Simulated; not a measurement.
# KZnTe3, PBE: a self-consistent calculation at fixed positions

Program: an electronic-structure code (development build), plane waves with its own PAW datasets. The cell is a known structure type with other elements put in, then strained and with its atoms displaced. It was generated, and needn't be a real material.

## Input

Lengths are in Å, energies in eV and positions fractional. Keys for the starting density, mixing and convergence are left out.

```yaml
crystal:
  lattice:
    - [4.755857, 0.05597, -0.062611]
    - [0.05597, 4.741715, 0.076104]
    - [-0.062611, 0.076104, 5.01418]
  atoms:
    - { symbol: K, position: [9.5e-05, 0.979844, 0.018323] }
    - { symbol: Zn, position: [0.470016, 0.453224, 0.51639] }
    - { symbol: Te, position: [0.492785, 0.473077, 0.022565] }
    - { symbol: Te, position: [0.011847, 0.501309, 0.558103] }
    - { symbol: Te, position: [0.503099, 0.978665, 0.557279] }
kpoints:
  mp_grid: { grid: [4, 4, 4], shift: [0.5, 0.5, 0.0] }
magnetization:
  spin_polarized: false
scf:
  occupations: { method: fermi_dirac }
  lower_state_search: "off"
hamiltonian:
  pseudopotentials: { kind: paw }
  xc: pbe
basis:
  ecutwfc: 420
```

## Result

- Free energy: -25793.5355 eV per cell, -5158.7071 eV per atom (its zero depends on the PAW datasets)
- Energy extrapolated to zero smearing: -25793.4860 eV per cell
- Valence electrons: 69
- k-points at the start of the run: 32
- Spin: not polarised

Electrons near each atom are the smooth valence density's integral over a sphere (radii in Å: K 1.40, Zn 1.40, Te 1.40). The spheres may overlap, only waves up to 11 Å⁻¹ are summed, and the values aren't ionic charges.

| Atom | Electrons |
|---|---|
| K 1 | 7.94 |
| Zn 2 | 12.42 |
| Te 3 | 14.26 |
| Te 4 | 14.39 |
| Te 5 | 14.36 |

Long-wave Fourier components of the smooth valence density, as its integral over the cell times exp(-iG·r), in electrons:

| h k l | d, Å | Re | Im |
|---|---|---|---|
| 0 0 1 | 5.011 | -14.6 | 7.60 |
| 1 0 0 | 4.754 | -15.8 | -3.17 |
| 0 1 0 | 4.739 | -15.4 | -2.40 |
| 0 1 1 | 3.499 | 3.52 | 0.04 |
| 1 0 -1 | 3.495 | 3.74 | 1.77 |
| 1 0 1 | 3.405 | 4.32 | 1.75 |
| 1 1 0 | 3.397 | 2.89 | 6.76 |
| 0 1 -1 | 3.390 | 4.32 | 0.29 |
| 1 -1 0 | 3.316 | 4.01 | -0.65 |
| 1 -1 -1 | 2.818 | 22.6 | 4.55 |
| 1 1 1 | 2.817 | 22.6 | -8.34 |
| 1 1 -1 | 2.807 | 22.5 | 6.20 |
| 1 -1 1 | 2.715 | 20.1 | -9.48 |
| 0 0 2 | 2.506 | 30.8 | -15.1 |

This state isn't known to be the ground state.
